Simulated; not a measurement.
# O4Zn2Ga2, r2SCAN with spin-orbit coupling: a self-consistent calculation at fixed positions

Program: an electronic-structure code (development build), plane waves with its own PAW datasets. The cell is a known structure type with other elements put in, at an estimated volume. It was generated, and needn't be a real material.

## Input

Lengths are in Å, energies in eV and positions fractional. Keys for the starting density, mixing and convergence are left out.

```yaml
crystal:
  lattice:
    - [2.952749, 0.0, 0.0]
    - [-1.476374, 2.557159, 0.0]
    - [0.0, 0.0, 12.051455]
  atoms:
    - { symbol: O, position: [0.3333, 0.6667, 0.0804] }
    - { symbol: O, position: [0.6666, 0.3333, 0.5804] }
    - { symbol: O, position: [0.3333, 0.6667, 0.4196] }
    - { symbol: O, position: [0.6667, 0.3334, 0.9196] }
    - { symbol: Zn, position: [0.3333, 0.6667, 0.25] }
    - { symbol: Zn, position: [0.6666, 0.3333, 0.75] }
    - { symbol: Ga, position: [0.0, 0.0, 0.0] }
    - { symbol: Ga, position: [0.0, 0.0, 0.5] }
kpoints:
  mp_grid: { grid: [7, 7, 2], shift: [0.0, 0.0, 0.5] }
magnetization:
  noncollinear: true
  spin_orbit: true
scf:
  occupations: { method: fermi_dirac, width: 0.0636 }
hamiltonian:
  pseudopotentials: { kind: paw_fr }
  xc: r2scan
basis:
  ecutwfc: 500
```

## Result

- Free energy: -16497.7499 eV per cell, -2062.2187 eV per atom (its zero depends on the PAW datasets)
- Energy extrapolated to zero smearing: -16497.7277 eV per cell
- Valence electrons: 74
- k-points at the start of the run: 49
- Spin: spinor wavefunctions, with every site's spin moment under 0.01 μB

Electrons near each atom are the smooth valence density's integral over a sphere (radii in Å: O 0.95, Zn 1.40, Ga 1.40). The spheres may overlap, only waves up to 11 Å⁻¹ are summed, and the values aren't ionic charges.

| Atom | Electrons |
|---|---|
| O 1 | 5.80 |
| O 2 | 5.80 |
| O 3 | 5.80 |
| O 4 | 5.80 |
| Zn 5 | 11.15 |
| Zn 6 | 11.15 |
| Ga 7 | 13.10 |
| Ga 8 | 13.10 |

Long-wave Fourier components of the smooth valence density, as its integral over the cell times exp(-iG·r), in electrons:

| h k l | d, Å | Re | Im |
|---|---|---|---|
| 0 0 2 | 6.026 | 13.6 | 0.00 |
| 0 0 4 | 3.013 | 27.0 | 0.00 |
| 0 1 0 | 2.557 | 0.80 | 0.00 |
| 1 0 0 | 2.557 | 0.79 | 0.00 |
| 1 -1 0 | 2.557 | 0.79 | 0.00 |
| 0 1 1 | 2.502 | 19.7 | 0.00 |
| 0 1 -1 | 2.502 | -19.7 | 0.00 |
| 1 0 1 | 2.502 | -19.7 | 0.00 |
| 1 0 -1 | 2.502 | 19.7 | 0.01 |
| 1 -1 1 | 2.502 | 19.7 | 0.01 |
| 1 -1 -1 | 2.502 | -19.7 | -0.01 |
| 0 1 2 | 2.354 | 19.0 | 0.00 |
| 0 1 -2 | 2.354 | 19.0 | 0.00 |
| 1 0 2 | 2.354 | 19.0 | 0.00 |

This state isn't known to be the ground state.
